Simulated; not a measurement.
# Bi4S4Cl4, r2SCAN: a self-consistent calculation at fixed positions

Program: an electronic-structure code (development build), plane waves with its own PAW datasets. The cell is a known structure type with other elements put in, then strained and with its atoms displaced. It was generated, and needn't be a real material.

## Input

Lengths are in Å, energies in eV and positions fractional. Keys for the starting density, mixing and convergence are left out.

```yaml
crystal:
  lattice:
    - [7.737837, -0.019973, -0.003149]
    - [-0.024157, 9.381195, -0.008999]
    - [-0.001574, -0.00372, 3.880802]
  atoms:
    - { symbol: Bi, position: [0.121372, 0.127694, 0.244969] }
    - { symbol: Bi, position: [0.841083, 0.872787, 0.795216] }
    - { symbol: Bi, position: [0.63763, 0.378759, 0.210048] }
    - { symbol: Bi, position: [0.35972, 0.648414, 0.713895] }
    - { symbol: S, position: [0.794023, 0.027021, 0.255003] }
    - { symbol: S, position: [0.185444, 0.977145, 0.744201] }
    - { symbol: S, position: [0.338688, 0.464445, 0.175925] }
    - { symbol: S, position: [0.706599, 0.544319, 0.678776] }
    - { symbol: Cl, position: [0.483087, 0.799319, 0.29212] }
    - { symbol: Cl, position: [0.520439, 0.171321, 0.706061] }
    - { symbol: Cl, position: [0.982439, 0.676816, 0.264629] }
    - { symbol: Cl, position: [0.017715, 0.308172, 0.758336] }
kpoints:
  mp_grid: { grid: [3, 2, 5], shift: [0.5, 0.5, 0.0] }
magnetization:
  spin_polarized: false
scf:
  occupations: { method: fermi_dirac, width: 0.0322 }
  lower_state_search: "off"
hamiltonian:
  pseudopotentials: { kind: paw }
  xc: r2scan
basis:
  ecutwfc: 500
```

## Result

- Free energy: -57606.6069 eV per cell, -4800.5506 eV per atom (its zero depends on the PAW datasets)
- Energy extrapolated to zero smearing: -57606.6069 eV per cell
- Valence electrons: 112
- k-points at the start of the run: 15
- Spin: not polarised

Electrons near each atom are the smooth valence density's integral over a sphere (radii in Å: Bi 1.40, S 1.32, Cl 1.28). The spheres may overlap, only waves up to 11 Å⁻¹ are summed, and the values aren't ionic charges.

| Atom | Electrons |
|---|---|
| Bi 1 | 12.81 |
| Bi 2 | 12.79 |
| Bi 3 | 12.82 |
| Bi 4 | 12.77 |
| S 5 | 5.53 |
| S 6 | 5.49 |
| S 7 | 5.48 |
| S 8 | 5.41 |
| Cl 9 | 6.36 |
| Cl 10 | 6.22 |
| Cl 11 | 6.21 |
| Cl 12 | 6.27 |

Long-wave Fourier components of the smooth valence density, as its integral over the cell times exp(-iG·r), in electrons:

| h k l | d, Å | Re | Im |
|---|---|---|---|
| 0 1 0 | 9.381 | 1.02 | 1.82 |
| 1 0 0 | 7.738 | -0.90 | 2.82 |
| 1 -1 0 | 5.984 | 19.1 | 2.62 |
| 1 1 0 | 5.954 | 18.7 | -2.70 |
| 0 2 0 | 4.691 | -2.08 | -2.24 |
| 1 -2 0 | 4.020 | 24.0 | 4.80 |
| 1 2 0 | 4.002 | -22.2 | 1.25 |
| 0 0 1 | 3.881 | 0.41 | -0.26 |
| 2 0 0 | 3.869 | 0.78 | -0.53 |
| 0 1 -1 | 3.588 | 13.6 | -5.00 |
| 0 1 1 | 3.584 | -12.8 | -1.00 |
| 2 -1 0 | 3.583 | 26.7 | 1.98 |
| 2 1 0 | 3.570 | -29.2 | -5.19 |
| 1 0 -1 | 3.470 | 2.24 | 3.01 |

This state isn't known to be the ground state.
